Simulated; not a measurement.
# OSm, PBE: a self-consistent calculation at fixed positions

Program: an electronic-structure code (development build), plane waves with its own PAW datasets. The cell matches entry 4124663 of the Crystallography Open Database, at 0.985 times its volume per atom.

## Input

Lengths are in Å, energies in eV and positions fractional. Keys for the starting density, mixing and convergence are left out.

```yaml
crystal:
  lattice:
    - [0.0, 2.503577, 2.503577]
    - [2.503577, 0.0, 2.503577]
    - [2.503577, 2.503577, 0.0]
  atoms:
    - { symbol: O, position: [0.5, 0.5, 0.5] }
    - { symbol: Sm, position: [0.0, 0.0, 0.0] }
kpoints:
  mp_grid: { grid: [6, 6, 6], shift: [0.0, 0.0, 0.0] }
magnetization:
  spin_polarized: false
scf:
  occupations: { method: fermi_dirac }
  lower_state_search: "off"
hamiltonian:
  pseudopotentials: { kind: paw }
  xc: pbe
basis:
  ecutwfc: 420
```

## Result

- Free energy: -8810.9179 eV per cell, -4405.4590 eV per atom (its zero depends on the PAW datasets)
- Energy extrapolated to zero smearing: -8810.5955 eV per cell
- Valence electrons: 22
- k-points at the start of the run: 16
- Spin: not polarised

Electrons near each atom are the smooth valence density's integral over a sphere (radii in Å: O 0.95, Sm 1.40). The spheres may overlap, only waves up to 11 Å⁻¹ are summed, and the values aren't ionic charges.

| Atom | Electrons |
|---|---|
| O 1 | 5.62 |
| Sm 2 | 13.83 |

Long-wave Fourier components of the smooth valence density, as its integral over the cell times exp(-iG·r), in electrons:

| h k l | d, Å | Re | Im |
|---|---|---|---|
| 0 0 1 | 2.891 | 4.01 | 0.00 |
| 0 1 0 | 2.891 | 4.01 | 0.00 |
| 1 0 0 | 2.891 | 4.01 | 0.00 |
| 1 1 1 | 2.891 | 4.01 | 0.00 |
| 0 1 1 | 2.504 | 11.0 | 0.00 |
| 1 0 1 | 2.504 | 11.0 | 0.00 |
| 1 1 0 | 2.504 | 11.0 | 0.00 |
| 0 1 -1 | 1.770 | 6.45 | 0.00 |
| 1 0 -1 | 1.770 | 6.45 | 0.00 |
| 1 1 2 | 1.770 | 6.45 | 0.00 |
| 1 2 1 | 1.770 | 6.45 | 0.00 |
| 1 -1 0 | 1.770 | 6.45 | 0.00 |
| 2 1 1 | 1.770 | 6.45 | 0.00 |
| 0 1 2 | 1.510 | 0.88 | 0.00 |

This state isn't known to be the ground state.
